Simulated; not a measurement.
# Sb2K6, r2SCAN: a self-consistent calculation at fixed positions

Program: an electronic-structure code (development build), plane waves with its own PAW datasets. The cell is strained, with displaced atoms. It was generated, and needn't be a real material.

## Input

Lengths are in Å, energies in eV and positions fractional. Keys for the starting density, mixing and convergence are left out.

```yaml
crystal:
  lattice:
    - [2.923201, 5.143661, -0.050187]
    - [-2.928007, 5.146436, 0.00385]
    - [-0.095904, -0.04748, 10.398396]
  atoms:
    - { symbol: Sb, position: [0.36636, 0.319154, 0.233327] }
    - { symbol: Sb, position: [0.701058, 0.634935, 0.747417] }
    - { symbol: K, position: [0.976856, 0.015973, 0.235982] }
    - { symbol: K, position: [0.94952, 0.012237, 0.753714] }
    - { symbol: K, position: [0.327129, 0.363736, 0.577436] }
    - { symbol: K, position: [0.678646, 0.691198, 0.05611] }
    - { symbol: K, position: [0.31884, 0.354387, 0.924681] }
    - { symbol: K, position: [0.661589, 0.653708, 0.416551] }
kpoints:
  mp_grid: { grid: [4, 4, 2], shift: [0.0, 0.0, 0.0] }
magnetization:
  spin_polarized: false
scf:
  occupations: { method: fermi_dirac }
  lower_state_search: "off"
hamiltonian:
  pseudopotentials: { kind: paw }
  xc: r2scan
basis:
  ecutwfc: 500
```

## Result

- Free energy: -22256.9366 eV per cell, -2782.1171 eV per atom (its zero depends on the PAW datasets)
- Energy extrapolated to zero smearing: -22256.9336 eV per cell
- Valence electrons: 84
- k-points at the start of the run: 20
- Spin: not polarised

Electrons near each atom are the smooth valence density's integral over a sphere (radii in Å: Sb 1.40, K 1.40). The spheres may overlap, only waves up to 11 Å⁻¹ are summed, and the values aren't ionic charges.

| Atom | Electrons |
|---|---|
| Sb 1 | 13.15 |
| Sb 2 | 13.17 |
| K 3 | 7.88 |
| K 4 | 7.88 |
| K 5 | 7.84 |
| K 6 | 7.86 |
| K 7 | 7.86 |
| K 8 | 7.84 |

Long-wave Fourier components of the smooth valence density, as its integral over the cell times exp(-iG·r), in electrons:

| h k l | d, Å | Re | Im |
|---|---|---|---|
| 0 0 1 | 10.397 | 2.88 | 0.74 |
| 0 0 2 | 5.198 | -22.3 | -2.54 |
| 1 1 0 | 5.145 | -11.1 | 3.93 |
| 0 1 0 | 5.088 | -15.1 | -1.77 |
| 1 0 0 | 5.083 | -11.6 | 5.51 |
| 1 1 -1 | 4.628 | -11.9 | 3.14 |
| 1 0 -1 | 4.604 | 11.5 | -4.54 |
| 1 1 1 | 4.595 | 7.33 | 0.59 |
| 0 1 1 | 4.591 | -8.64 | -4.55 |
| 0 1 -1 | 4.550 | 11.8 | 3.51 |
| 1 0 1 | 4.530 | -10.3 | 3.67 |
| 1 1 -2 | 3.674 | -13.1 | -2.29 |
| 1 0 -2 | 3.672 | -5.88 | -4.49 |
| 0 1 2 | 3.657 | -10.4 | 2.89 |

This state isn't known to be the ground state.
